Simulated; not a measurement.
# Si2, a composed functional: a self-consistent calculation at fixed positions

Program: an electronic-structure code (development build), plane waves with its own PAW datasets. The system is an isolated atom, molecule or cluster in a periodic box.

## Input

Lengths are in Å, energies in eV and positions fractional. Keys for the starting density, mixing and convergence are left out.

```yaml
crystal:
  lattice:
    - [10.927864, 0.0, 0.0]
    - [0.0, 12.502086, 0.0]
    - [0.0, 0.0, 11.991436]
  atoms:
    - { symbol: Si, position: [0.483423063, 0.574294873, 0.563275102], spin: 1.0 }
    - { symbol: Si, position: [0.516576937, 0.425705127, 0.436724898], spin: 1.0 }
kpoints:
  mp_grid: { grid: [1, 1, 1], shift: [0.0, 0.0, 0.0] }
magnetization:
  spin_polarized: true
scf:
  occupations: { method: gaussian, width: 0.1652 }
hamiltonian:
  pseudopotentials: { kind: paw }
  xc: { exchange: rpbe, correlation: pbe }
basis:
  ecutwfc: 420
```

## Result

- Free energy: -1272.6073 eV per cell, -636.3036 eV per atom (its zero depends on the PAW datasets)
- Energy extrapolated to zero smearing: -1272.6058 eV per cell
- Valence electrons: 8
- k-points at the start of the run: 1
- Spin: collinear
- Total spin moment of the cell: about 2.0 μB

Electrons near each atom are the smooth valence density's integral over a sphere (radii in Å: Si 1.40). The spheres may overlap, only waves up to 11 Å⁻¹ are summed, and the values aren't ionic charges. The spin moments are the program's own, from other spheres that don't overlap.

| Atom | Electrons | Spin moment, μB |
|---|---|---|
| Si 1 | 2.78 | 0.30 |
| Si 2 | 2.78 | 0.30 |

Long-wave Fourier components of the smooth valence density, as its integral over the cell times exp(-iG·r), in electrons:

| h k l | d, Å | Re | Im |
|---|---|---|---|
| 0 1 0 | 12.502 | -6.55 | 0.00 |
| 0 0 1 | 11.991 | -6.73 | 0.00 |
| 1 0 0 | 10.928 | -7.19 | 0.00 |
| 0 1 1 | 8.654 | 4.27 | 0.00 |
| 0 1 -1 | 8.654 | 6.80 | 0.00 |
| 1 1 0 | 8.228 | 6.23 | 0.00 |
| 1 -1 0 | 8.228 | 5.55 | 0.00 |
| 1 0 1 | 8.077 | 6.35 | 0.00 |
| 1 0 -1 | 8.077 | 5.77 | 0.00 |
| 1 1 1 | 6.784 | -4.36 | 0.00 |
| 1 1 -1 | 6.784 | -6.17 | 0.00 |
| 1 -1 1 | 6.784 | -6.07 | 0.00 |
| 1 -1 -1 | 6.784 | -3.35 | 0.00 |
| 0 2 0 | 6.251 | 3.37 | 0.00 |

This state isn't known to be the ground state.
